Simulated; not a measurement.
# PdF5Cu, a composed functional: a self-consistent calculation at fixed positions

Program: an electronic-structure code (development build), plane waves with its own PAW datasets. The cell is a known structure type with other elements put in, then strained and with its atoms displaced. It was generated, and needn't be a real material.

## Input

Lengths are in Å, energies in eV and positions fractional. Keys for the starting density, mixing and convergence are left out.

```yaml
crystal:
  lattice:
    - [5.237578, -0.10066, 0.062398]
    - [-0.060113, 4.775743, 0.018917]
    - [-0.47509, -1.048523, 3.416269]
  atoms:
    - { symbol: Pd, position: [0.994097, 0.009, 0.008121] }
    - { symbol: F, position: [0.136314, 0.265342, 0.790207] }
    - { symbol: F, position: [0.860728, 0.738104, 0.194398] }
    - { symbol: F, position: [0.498602, 0.503565, 0.504792] }
    - { symbol: F, position: [0.689943, 0.141282, 0.887373] }
    - { symbol: F, position: [0.310586, 0.859964, 0.105242] }
    - { symbol: Cu, position: [0.502731, 0.49343, 0.008073] }
kpoints:
  mp_grid: { grid: [4, 4, 5], shift: [0.5, 0.0, 0.5] }
magnetization:
  spin_polarized: false
scf:
  occupations: { method: fermi_dirac }
  lower_state_search: "off"
hamiltonian:
  pseudopotentials: { kind: paw }
  xc:
    exchange: { pbe: { weight: 1.0, kappa: 0.659, mu: 0.2018 } }
    correlation: pbesol
basis:
  ecutwfc: 420
```

## Result

- Free energy: -17618.4604 eV per cell, -2516.9229 eV per atom (its zero depends on the PAW datasets)
- Energy extrapolated to zero smearing: -17618.3588 eV per cell
- Valence electrons: 72
- k-points at the start of the run: 40
- Spin: not polarised

Electrons near each atom are the smooth valence density's integral over a sphere (radii in Å: Pd 1.40, F 0.96, Cu 1.40). The spheres may overlap, only waves up to 11 Å⁻¹ are summed, and the values aren't ionic charges.

| Atom | Electrons |
|---|---|
| Pd 1 | 18.56 |
| F 2 | 6.75 |
| F 3 | 6.77 |
| F 4 | 6.76 |
| F 5 | 6.79 |
| F 6 | 6.74 |
| Cu 7 | 19.30 |

Long-wave Fourier components of the smooth valence density, as its integral over the cell times exp(-iG·r), in electrons:

| h k l | d, Å | Re | Im |
|---|---|---|---|
| 1 0 0 | 5.192 | -4.74 | 0.85 |
| 0 1 0 | 4.567 | -1.43 | -1.35 |
| 1 -1 0 | 3.551 | 30.9 | 0.62 |
| 0 0 1 | 3.426 | 34.0 | -0.85 |
| 1 1 0 | 3.319 | 29.1 | 0.01 |
| 0 1 -1 | 3.229 | -7.95 | -0.72 |
| 1 0 -1 | 3.046 | -0.01 | 0.88 |
| 1 1 -1 | 2.838 | 21.0 | 1.45 |
| 1 0 1 | 2.703 | 2.37 | 1.03 |
| 1 -1 1 | 2.655 | 4.65 | -1.61 |
| 2 0 0 | 2.596 | 19.7 | 0.38 |
| 0 1 1 | 2.423 | 19.0 | -0.62 |
| 2 -1 0 | 2.326 | 1.67 | 2.25 |
| 1 -1 -1 | 2.311 | 19.8 | 0.78 |

This state isn't known to be the ground state.
